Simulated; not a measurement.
# Ho4Ge8Ir4, r2SCAN: a self-consistent calculation at fixed positions

Program: an electronic-structure code (development build), plane waves with its own PAW datasets. The cell is strained, with displaced atoms. It was generated, and needn't be a real material.

## Input

Lengths are in Å, energies in eV and positions fractional. Keys for the starting density, mixing and convergence are left out.

```yaml
crystal:
  lattice:
    - [0.00102, 0.274065, 8.815317]
    - [4.308737, -0.066396, 0.000491]
    - [2.028826, 7.683303, -4.159084]
  atoms:
    - { symbol: Ho, position: [0.256278, 0.010416, 0.996215] }
    - { symbol: Ho, position: [0.749443, 0.007516, 0.003126] }
    - { symbol: Ge, position: [0.090777, 0.406193, 0.176903] }
    - { symbol: Ge, position: [0.911442, 0.596083, 0.821455] }
    - { symbol: Ge, position: [0.581141, 0.413509, 0.160753] }
    - { symbol: Ge, position: [0.425936, 0.569581, 0.850345] }
    - { symbol: Ho, position: [0.715398, 0.785988, 0.434365] }
    - { symbol: Ho, position: [0.281513, 0.206791, 0.566885] }
    - { symbol: Ge, position: [0.635445, 0.207227, 0.583902] }
    - { symbol: Ge, position: [0.046928, 0.794962, 0.410335] }
    - { symbol: Ge, position: [0.361306, 0.79382, 0.407863] }
    - { symbol: Ge, position: [0.949425, 0.210045, 0.586158] }
    - { symbol: Ir, position: [0.375401, 0.35917, 0.286958] }
    - { symbol: Ir, position: [0.085371, 0.639379, 0.708576] }
    - { symbol: Ir, position: [0.61961, 0.649272, 0.70257] }
    - { symbol: Ir, position: [0.913966, 0.340052, 0.291837] }
kpoints:
  mp_grid: { grid: [3, 4, 3], shift: [0.0, 0.5, 0.5] }
magnetization:
  spin_polarized: false
scf:
  occupations: { method: fermi_dirac }
  lower_state_search: standard
hamiltonian:
  pseudopotentials: { kind: paw }
  xc: r2scan
basis:
  ecutwfc: 500
```

## Result

- Free energy: -127540.4933 eV per cell, -7971.2808 eV per atom (its zero depends on the PAW datasets)
- Energy extrapolated to zero smearing: -127539.7052 eV per cell
- Valence electrons: 264
- k-points at the start of the run: 18
- Spin: not polarised

Electrons near each atom are the smooth valence density's integral over a sphere (radii in Å: Ho 1.40, Ge 1.40, Ir 1.40). The spheres may overlap, only waves up to 11 Å⁻¹ are summed, and the values aren't ionic charges.

| Atom | Electrons |
|---|---|
| Ho 1 | 18.82 |
| Ho 2 | 18.81 |
| Ge 3 | 13.60 |
| Ge 4 | 13.59 |
| Ge 5 | 13.18 |
| Ge 6 | 13.13 |
| Ho 7 | 19.11 |
| Ho 8 | 19.07 |
| Ge 9 | 13.43 |
| Ge 10 | 13.41 |
| Ge 11 | 13.42 |
| Ge 12 | 13.42 |
| Ir 13 | 16.41 |
| Ir 14 | 16.47 |
| Ir 15 | 16.37 |
| Ir 16 | 16.46 |

Long-wave Fourier components of the smooth valence density, as its integral over the cell times exp(-iG·r), in electrons:

| h k l | d, Å | Re | Im |
|---|---|---|---|
| 1 0 0 | 7.889 | 2.40 | 0.11 |
| 0 0 1 | 7.839 | -31.5 | -1.31 |
| 1 0 -1 | 7.478 | 1.65 | -1.57 |
| 1 0 1 | 4.623 | -9.94 | -0.76 |
| 2 0 -1 | 4.401 | -23.1 | 1.22 |
| 1 0 -2 | 4.375 | -11.9 | 0.78 |
| 0 1 0 | 4.187 | -17.1 | -3.25 |
| 0 1 1 | 4.120 | -20.7 | -3.01 |
| 2 0 0 | 3.945 | -11.4 | 0.31 |
| 0 0 2 | 3.920 | 8.20 | -0.21 |
| 1 1 0 | 3.871 | -13.2 | -0.05 |
| 1 -1 -1 | 3.866 | -14.6 | -0.30 |
| 2 0 -2 | 3.739 | -10.7 | -0.42 |
| 1 -1 0 | 3.547 | 11.6 | 0.78 |

This state isn't known to be the ground state.
